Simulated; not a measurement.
# Cs2Cu2S8, a composed functional: a self-consistent calculation at fixed positions

Program: an electronic-structure code (development build), plane waves with its own PAW datasets. The cell is disordered. It was generated, and needn't be a real material.

## Input

Lengths are in Å, energies in eV and positions fractional. Keys for the starting density, mixing and convergence are left out.

```yaml
crystal:
  lattice:
    - [6.537103, 0.915043, -0.263433]
    - [-0.916871, 7.032866, 0.162254]
    - [-0.93933, 0.954396, 7.074626]
  atoms:
    - { symbol: Cs, position: [0.419747, 0.633787, 0.392403] }
    - { symbol: Cs, position: [0.643985, 0.287125, 0.978233] }
    - { symbol: Cu, position: [0.121667, 0.08365, 0.872266] }
    - { symbol: Cu, position: [0.865876, 0.328104, 0.543927] }
    - { symbol: S, position: [0.653512, 0.046762, 0.431359] }
    - { symbol: S, position: [0.902935, 0.791903, 0.633167] }
    - { symbol: S, position: [0.152943, 0.366616, 0.093824] }
    - { symbol: S, position: [0.196519, 0.192809, 0.426389] }
    - { symbol: S, position: [0.35578, 0.705659, 0.912394] }
    - { symbol: S, position: [0.761686, 0.761297, 0.945781] }
    - { symbol: S, position: [0.168603, 0.462075, 0.752911] }
    - { symbol: S, position: [0.429877, 0.987899, 0.685532] }
kpoints:
  mp_grid: { grid: [3, 3, 3], shift: [0.5, 0.5, 0.0] }
magnetization:
  spin_polarized: false
scf:
  occupations: { method: fermi_dirac, width: 0.0226 }
  lower_state_search: "off"
hamiltonian:
  pseudopotentials: { kind: paw }
  xc: { exchange: rpw86, correlation: pbe }
basis:
  ecutwfc: 420
```

## Result

- Free energy: -32086.2858 eV per cell, -2673.8572 eV per atom (its zero depends on the PAW datasets)
- Energy extrapolated to zero smearing: -32086.2758 eV per cell
- Valence electrons: 104
- k-points at the start of the run: 14
- Spin: not polarised

Electrons near each atom are the smooth valence density's integral over a sphere (radii in Å: Cs 1.40, Cu 1.40, S 1.32). The spheres may overlap, only waves up to 11 Å⁻¹ are summed, and the values aren't ionic charges.

| Atom | Electrons |
|---|---|
| Cs 1 | 6.69 |
| Cs 2 | 6.70 |
| Cu 3 | 17.97 |
| Cu 4 | 18.07 |
| S 5 | 5.07 |
| S 6 | 4.94 |
| S 7 | 5.10 |
| S 8 | 5.07 |
| S 9 | 5.08 |
| S 10 | 4.96 |
| S 11 | 5.13 |
| S 12 | 5.08 |

Long-wave Fourier components of the smooth valence density, as its integral over the cell times exp(-iG·r), in electrons:

| h k l | d, Å | Re | Im |
|---|---|---|---|
| 0 0 1 | 7.010 | -4.39 | 25.0 |
| 0 1 0 | 6.986 | 4.41 | -22.4 |
| 1 0 0 | 6.527 | 15.4 | -4.30 |
| 0 1 1 | 5.445 | 11.6 | 16.5 |
| 1 0 -1 | 5.191 | -6.01 | -29.6 |
| 1 1 0 | 4.855 | 3.43 | -25.6 |
| 1 -1 0 | 4.688 | -0.28 | 11.1 |
| 0 1 -1 | 4.567 | 5.17 | -2.95 |
| 1 0 1 | 4.449 | 2.53 | -3.05 |
| 1 -1 -1 | 4.384 | 17.4 | -11.1 |
| 1 1 1 | 4.004 | 12.2 | 4.50 |
| 1 1 -1 | 3.979 | -11.2 | 3.48 |
| 1 -1 1 | 3.543 | 28.0 | -3.91 |
| 0 0 2 | 3.505 | 20.9 | 13.6 |

This state isn't known to be the ground state.
